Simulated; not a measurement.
# Fe2Cr4S8, PBE +U: a self-consistent calculation at fixed positions

Program: an electronic-structure code (development build), plane waves with its own PAW datasets. The cell is strained, with displaced atoms. It was generated, and needn't be a real material.

## Input

Lengths are in Å, energies in eV and positions fractional. Keys for the starting density, mixing and convergence are left out.

```yaml
crystal:
  lattice:
    - [0.019017, 5.061696, 4.87262]
    - [5.019128, 0.002752, 4.888886]
    - [5.004514, 5.063347, 0.017367]
  atoms:
    - { symbol: Fe, position: [0.12701, 0.107781, 0.116026] }
    - { symbol: Fe, position: [0.869731, 0.861922, 0.878232] }
    - { symbol: Cr, position: [0.502369, 0.499615, 0.497059] }
    - { symbol: Cr, position: [0.007476, 0.495956, 0.498328] }
    - { symbol: Cr, position: [0.487071, 0.50975, 0.010468] }
    - { symbol: Cr, position: [0.499464, 0.993175, 0.513789] }
    - { symbol: S, position: [0.255373, 0.259048, 0.260229] }
    - { symbol: S, position: [0.279226, 0.735826, 0.750938] }
    - { symbol: S, position: [0.269424, 0.260911, 0.710544] }
    - { symbol: S, position: [0.732751, 0.284384, 0.751565] }
    - { symbol: S, position: [0.722764, 0.260734, 0.250151] }
    - { symbol: S, position: [0.731827, 0.730029, 0.744698] }
    - { symbol: S, position: [0.275221, 0.718976, 0.254656] }
    - { symbol: S, position: [0.731491, 0.745328, 0.277905] }
kpoints:
  mp_grid: { grid: [3, 3, 3], shift: [0.0, 0.0, 0.5] }
magnetization:
  spin_polarized: false
scf:
  occupations: { method: gaussian, width: 0.1242 }
  lower_state_search: "off"
hamiltonian:
  pseudopotentials: { kind: paw }
  xc: pbe
  hubbard:
    projectors: atomic
    sites:
      - { species: Cr, l: d, u: 6.46, j: 0.46 }
      - { species: Fe, l: d, u: 2.61, j: 0.56 }
basis:
  ecutwfc: 420
```

## Result

- Free energy: -29663.3054 eV per cell, -2118.8075 eV per atom (its zero depends on the PAW datasets)
- Energy extrapolated to zero smearing: -29663.2575 eV per cell
- Valence electrons: 136
- k-points at the start of the run: 14
- Spin: not polarised

Electrons near each atom are the smooth valence density's integral over a sphere (radii in Å: Fe 1.40, Cr 1.40, S 1.32). The spheres may overlap, only waves up to 11 Å⁻¹ are summed, and the values aren't ionic charges.

| Atom | Electrons |
|---|---|
| Fe 1 | 15.59 |
| Fe 2 | 15.53 |
| Cr 3 | 13.55 |
| Cr 4 | 13.42 |
| Cr 5 | 13.72 |
| Cr 6 | 13.57 |
| S 7 | 5.36 |
| S 8 | 5.46 |
| S 9 | 5.48 |
| S 10 | 5.36 |
| S 11 | 5.44 |
| S 12 | 5.50 |
| S 13 | 5.52 |
| S 14 | 5.43 |

Eigenvalues of the Hubbard occupation matrices (for one spin):

- Fe 1 3d: 0.47 0.54 0.68 0.95 0.95
- Fe 2 3d: 0.44 0.52 0.71 0.95 0.96
- Cr 3 3d: 0.12 0.37 0.59 0.86 0.96
- Cr 4 3d: 0.15 0.25 0.69 0.81 0.96
- Cr 5 3d: 0.15 0.43 0.61 0.84 0.95
- Cr 6 3d: 0.14 0.46 0.51 0.89 0.95

Long-wave Fourier components of the smooth valence density, as its integral over the cell times exp(-iG·r), in electrons:

| h k l | d, Å | Re | Im |
|---|---|---|---|
| 1 1 1 | 5.762 | 9.02 | -3.56 |
| 0 1 0 | 5.758 | -8.11 | 2.85 |
| 0 0 1 | 5.734 | -5.98 | 0.21 |
| 1 0 0 | 5.732 | -9.55 | -1.21 |
| 1 0 1 | 5.061 | 0.49 | -0.32 |
| 0 1 1 | 5.002 | 1.26 | 2.51 |
| 1 1 0 | 4.872 | -0.05 | -0.96 |
| 1 1 2 | 3.559 | -24.9 | -1.90 |
| 1 -1 0 | 3.556 | 25.2 | 0.70 |
| 2 1 1 | 3.510 | -25.0 | -2.85 |
| 0 1 -1 | 3.510 | 25.0 | 1.22 |
| 1 2 1 | 3.502 | -24.5 | -4.09 |
| 1 0 -1 | 3.478 | 25.1 | 0.06 |
| 2 1 2 | 3.041 | -34.8 | -3.15 |

This state isn't known to be the ground state.
